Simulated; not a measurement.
# Zn8Cl4N4, PBE: a self-consistent calculation at fixed positions

Program: an electronic-structure code (development build), plane waves with its own PAW datasets. The cell is strained, with displaced atoms. It was generated, and needn't be a real material.

## Input

Lengths are in Å, energies in eV and positions fractional. Keys for the starting density, mixing and convergence are left out.

```yaml
crystal:
  lattice:
    - [6.313787, -0.000102, 0.00462]
    - [-0.000123, 7.603578, -0.010726]
    - [0.004472, -0.008617, 6.104935]
  atoms:
    - { symbol: Zn, position: [0.400371, 0.327361, 0.691731] }
    - { symbol: Zn, position: [0.627442, 0.652501, 0.202046] }
    - { symbol: Zn, position: [0.114282, 0.82743, 0.192825] }
    - { symbol: Zn, position: [0.890061, 0.182418, 0.650679] }
    - { symbol: Zn, position: [0.003097, 0.447956, 0.296924] }
    - { symbol: Zn, position: [0.941605, 0.548797, 0.822069] }
    - { symbol: Zn, position: [0.470958, 0.939343, 0.81709] }
    - { symbol: Zn, position: [0.537813, 0.032283, 0.346508] }
    - { symbol: Cl, position: [0.571148, 0.614662, 0.628524] }
    - { symbol: Cl, position: [0.418348, 0.387156, 0.100187] }
    - { symbol: Cl, position: [0.933753, 0.109296, 0.125847] }
    - { symbol: Cl, position: [0.069076, 0.887791, 0.641186] }
    - { symbol: "N", position: [0.081267, 0.384295, 0.609439] }
    - { symbol: "N", position: [0.927688, 0.60455, 0.087904] }
    - { symbol: "N", position: [0.420321, 0.879163, 0.142845] }
    - { symbol: "N", position: [0.54682, 0.109139, 0.608694] }
kpoints:
  mp_grid: { grid: [3, 3, 3], shift: [0.0, 0.0, 0.5] }
magnetization:
  spin_polarized: false
scf:
  occupations: { method: methfessel_paxton, width: 0.0108 }
  lower_state_search: "off"
hamiltonian:
  pseudopotentials: { kind: paw }
  xc: pbe
basis:
  ecutwfc: 420
```

## Result

- Free energy: -32411.2128 eV per cell, -2025.7008 eV per atom (its zero depends on the PAW datasets)
- Energy extrapolated to zero smearing: -32411.2128 eV per cell
- Valence electrons: 144
- k-points at the start of the run: 14
- Spin: not polarised

Electrons near each atom are the smooth valence density's integral over a sphere (radii in Å: Zn 1.40, Cl 1.28, N 1.02). The spheres may overlap, only waves up to 11 Å⁻¹ are summed, and the values aren't ionic charges.

| Atom | Electrons |
|---|---|
| Zn 1 | 11.32 |
| Zn 2 | 11.19 |
| Zn 3 | 11.20 |
| Zn 4 | 11.21 |
| Zn 5 | 11.60 |
| Zn 6 | 11.98 |
| Zn 7 | 11.40 |
| Zn 8 | 12.14 |
| Cl 9 | 6.21 |
| Cl 10 | 6.20 |
| Cl 11 | 6.19 |
| Cl 12 | 6.19 |
| N 13 | 4.75 |
| N 14 | 5.06 |
| N 15 | 4.80 |
| N 16 | 5.00 |

Long-wave Fourier components of the smooth valence density, as its integral over the cell times exp(-iG·r), in electrons:

| h k l | d, Å | Re | Im |
|---|---|---|---|
| 0 1 0 | 7.604 | -1.73 | 0.76 |
| 1 0 0 | 6.314 | -0.03 | 3.79 |
| 0 0 1 | 6.105 | -2.46 | -0.26 |
| 1 -1 0 | 4.857 | -20.1 | -3.51 |
| 1 1 0 | 4.857 | -20.5 | -5.99 |
| 0 1 -1 | 4.767 | -24.2 | 17.9 |
| 0 1 1 | 4.754 | 13.5 | 18.1 |
| 1 0 1 | 4.392 | 3.91 | -5.43 |
| 1 0 -1 | 4.386 | 1.66 | 1.54 |
| 1 -1 1 | 3.807 | 0.62 | -8.21 |
| 1 1 -1 | 3.802 | 5.03 | -3.83 |
| 0 2 0 | 3.802 | 16.0 | 2.84 |
| 1 1 1 | 3.800 | -6.57 | -6.34 |
| 1 -1 -1 | 3.796 | 3.72 | -11.2 |

This state isn't known to be the ground state.
